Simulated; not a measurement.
# Y2Ru2As2S2, PBE +U: a self-consistent calculation at fixed positions

Program: an electronic-structure code (development build), plane waves with its own PAW datasets. The cell is a known structure type with other elements put in, at an estimated volume. It was generated, and needn't be a real material.

## Input

Lengths are in Å, energies in eV and positions fractional. Keys for the starting density, mixing and convergence are left out.

```yaml
crystal:
  lattice:
    - [4.234407, 0.0, 0.0]
    - [0.0, 4.234407, 0.0]
    - [0.0, 0.0, 8.490084]
  atoms:
    - { symbol: "Y", position: [0.25, 0.25, 0.13338] }
    - { symbol: "Y", position: [0.75, 0.75, 0.86662] }
    - { symbol: Ru, position: [0.75, 0.25, 0.5] }
    - { symbol: Ru, position: [0.25, 0.75, 0.5] }
    - { symbol: As, position: [0.25, 0.25, 0.6664] }
    - { symbol: As, position: [0.75, 0.75, 0.3336] }
    - { symbol: S, position: [0.75, 0.25, 0.0] }
    - { symbol: S, position: [0.25, 0.75, 0.0] }
kpoints:
  mp_grid: { grid: [4, 4, 2], shift: [0.5, 0.5, 0.0] }
magnetization:
  spin_polarized: true
  magnetic_field: 10.97
scf:
  occupations: { method: fermi_dirac }
hamiltonian:
  pseudopotentials: { kind: paw }
  xc: pbe
  hubbard:
    projectors: all-electron-ortho-atomic
    sites: [{ species: Ru, l: d, u_eff: 1.53 }]
basis:
  ecutwfc: 420
```

## Result

- Free energy: -30973.6528 eV per cell, -3871.7066 eV per atom (its zero depends on the PAW datasets)
- Energy extrapolated to zero smearing: -30973.5950 eV per cell
- Valence electrons: 96
- k-points at the start of the run: 6
- Spin: collinear, with every site's spin moment under 0.01 μB

Electrons near each atom are the smooth valence density's integral over a sphere (radii in Å: Y 1.40, Ru 1.40, As 1.40, S 1.32). The spheres may overlap, only waves up to 11 Å⁻¹ are summed, and the values aren't ionic charges.

| Atom | Electrons |
|---|---|
| Y 1 | 9.31 |
| Y 2 | 9.31 |
| Ru 3 | 15.11 |
| Ru 4 | 15.11 |
| As 5 | 14.19 |
| As 6 | 14.19 |
| S 7 | 5.91 |
| S 8 | 5.91 |

Long-wave Fourier components of the smooth valence density, as its integral over the cell times exp(-iG·r), in electrons:

| h k l | d, Å | Re | Im |
|---|---|---|---|
| 0 0 1 | 8.490 | -20.1 | 0.00 |
| 0 0 2 | 4.245 | 19.4 | 0.00 |
| 0 1 1 | 3.789 | 10.0 | 0.00 |
| 0 1 -1 | 3.789 | -10.0 | 0.00 |
| 1 0 1 | 3.789 | 10.0 | 0.00 |
| 1 0 -1 | 3.789 | -10.0 | 0.00 |
| 0 1 2 | 2.998 | -27.9 | 0.00 |
| 0 1 -2 | 2.998 | 27.9 | 0.00 |
| 1 0 2 | 2.998 | -27.9 | 0.00 |
| 1 0 -2 | 2.998 | 27.9 | 0.00 |
| 1 1 0 | 2.994 | -5.76 | 0.00 |
| 1 -1 0 | 2.994 | 5.76 | 0.00 |
| 0 0 3 | 2.830 | -1.89 | 0.00 |
| 1 1 1 | 2.824 | -10.3 | 0.00 |

This state isn't known to be the ground state.
